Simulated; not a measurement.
# Os2Cr6, PBE: a self-consistent calculation at fixed positions

Program: an electronic-structure code (development build), plane waves with its own PAW datasets. The cell is strained, with displaced atoms. It was generated, and needn't be a real material.

## Input

Lengths are in Å, energies in eV and positions fractional. Keys for the starting density, mixing and convergence are left out.

```yaml
crystal:
  lattice:
    - [4.688683, -0.049369, 0.005635]
    - [-0.049369, 4.638339, 0.047633]
    - [0.005635, 0.047633, 4.66272]
  atoms:
    - { symbol: Os, position: [0.996224, 0.001193, 0.000644] }
    - { symbol: Os, position: [0.502261, 0.495097, 0.504453] }
    - { symbol: Cr, position: [0.249224, 0.001998, 0.499998] }
    - { symbol: Cr, position: [0.501765, 0.748727, 0.005551] }
    - { symbol: Cr, position: [0.760443, 0.991479, 0.504969] }
    - { symbol: Cr, position: [0.501608, 0.251908, 0.001457] }
    - { symbol: Cr, position: [0.996399, 0.50254, 0.749584] }
    - { symbol: Cr, position: [0.998913, 0.494409, 0.250694] }
kpoints:
  mp_grid: { grid: [4, 4, 4], shift: [0.0, 0.0, 0.0] }
magnetization:
  spin_polarized: false
scf:
  occupations: { method: fermi_dirac }
  lower_state_search: "off"
hamiltonian:
  pseudopotentials: { kind: paw }
  xc: pbe
basis:
  ecutwfc: 420
```

## Result

- Free energy: -43035.3689 eV per cell, -5379.4211 eV per atom (its zero depends on the PAW datasets)
- Energy extrapolated to zero smearing: -43035.1774 eV per cell
- Valence electrons: 116
- k-points at the start of the run: 36
- Spin: not polarised

Electrons near each atom are the smooth valence density's integral over a sphere (radii in Å: Os 1.40, Cr 1.40). The spheres may overlap, only waves up to 11 Å⁻¹ are summed, and the values aren't ionic charges.

| Atom | Electrons |
|---|---|
| Os 1 | 15.18 |
| Os 2 | 15.16 |
| Cr 3 | 13.90 |
| Cr 4 | 13.90 |
| Cr 5 | 13.93 |
| Cr 6 | 13.92 |
| Cr 7 | 13.93 |
| Cr 8 | 13.91 |

Long-wave Fourier components of the smooth valence density, as its integral over the cell times exp(-iG·r), in electrons:

| h k l | d, Å | Re | Im |
|---|---|---|---|
| 1 0 0 | 4.688 | 0.83 | 1.05 |
| 0 0 1 | 4.662 | -0.08 | 0.15 |
| 0 1 0 | 4.637 | -0.24 | -0.22 |
| 1 -1 0 | 3.332 | 1.54 | -0.32 |
| 0 1 1 | 3.322 | -0.46 | -0.19 |
| 1 0 1 | 3.310 | -1.35 | 0.48 |
| 1 0 -1 | 3.301 | -0.43 | 0.19 |
| 1 1 0 | 3.262 | 0.07 | -0.17 |
| 0 1 -1 | 3.254 | -0.06 | -0.18 |
| 1 -1 -1 | 2.728 | -1.51 | 0.46 |
| 1 -1 1 | 2.695 | -0.40 | 0.90 |
| 1 1 1 | 2.694 | -0.62 | 0.20 |
| 1 1 -1 | 2.652 | 0.98 | -0.18 |
| 2 0 0 | 2.344 | 28.9 | 1.19 |

This state isn't known to be the ground state.
